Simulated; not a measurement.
# LaB2Au2, r2SCAN: a self-consistent calculation at fixed positions

Program: an electronic-structure code (development build), plane waves with its own PAW datasets. The cell is a known structure type with other elements put in, at an estimated volume. It was generated, and needn't be a real material.

## Input

Lengths are in Å, energies in eV and positions fractional. Keys for the starting density, mixing and convergence are left out.

```yaml
crystal:
  lattice:
    - [0.0, 4.099327, 0.0]
    - [4.099327, 0.0, 0.0]
    - [2.049664, 2.049664, -4.811062]
  atoms:
    - { symbol: La, position: [0.0, 0.0, 0.0] }
    - { symbol: B, position: [0.39, 0.39, 0.22] }
    - { symbol: B, position: [0.61, 0.61, 0.78] }
    - { symbol: Au, position: [0.75, 0.25, 0.5] }
    - { symbol: Au, position: [0.25, 0.75, 0.5] }
kpoints:
  mp_grid: { grid: [5, 5, 4], shift: [0.0, 0.0, 0.5] }
magnetization:
  spin_polarized: false
scf:
  occupations: { method: fermi_dirac }
  lower_state_search: "off"
hamiltonian:
  pseudopotentials: { kind: paw }
  xc: r2scan
basis:
  ecutwfc: 500
```

## Result

- Free energy: -32904.7576 eV per cell, -6580.9515 eV per atom (its zero depends on the PAW datasets)
- Energy extrapolated to zero smearing: -32904.7209 eV per cell
- Valence electrons: 55
- k-points at the start of the run: 30
- Spin: not polarised

Electrons near each atom are the smooth valence density's integral over a sphere (radii in Å: La 1.40, B 1.15, Au 1.40). The spheres may overlap, only waves up to 11 Å⁻¹ are summed, and the values aren't ionic charges.

| Atom | Electrons |
|---|---|
| La 1 | 8.23 |
| B 2 | 2.49 |
| B 3 | 2.49 |
| Au 4 | 18.04 |
| Au 5 | 18.04 |

Long-wave Fourier components of the smooth valence density, as its integral over the cell times exp(-iG·r), in electrons:

| h k l | d, Å | Re | Im |
|---|---|---|---|
| 0 0 1 | 4.811 | -23.1 | 0.00 |
| 0 1 0 | 3.771 | 2.75 | 0.00 |
| 1 0 0 | 3.771 | 2.75 | 0.00 |
| 0 1 1 | 3.771 | 2.75 | 0.00 |
| 1 0 1 | 3.771 | 2.75 | 0.00 |
| 1 1 1 | 2.899 | -16.5 | 0.00 |
| 1 -1 0 | 2.899 | -16.5 | 0.00 |
| 0 1 2 | 2.526 | 3.63 | 0.00 |
| 0 1 -1 | 2.526 | 3.63 | 0.00 |
| 1 0 2 | 2.526 | 3.63 | 0.00 |
| 1 0 -1 | 2.526 | 3.63 | 0.00 |
| 1 1 0 | 2.483 | 22.3 | 0.00 |
| 1 1 2 | 2.483 | 22.3 | 0.00 |
| 1 -1 1 | 2.483 | 22.3 | 0.00 |

This state isn't known to be the ground state.
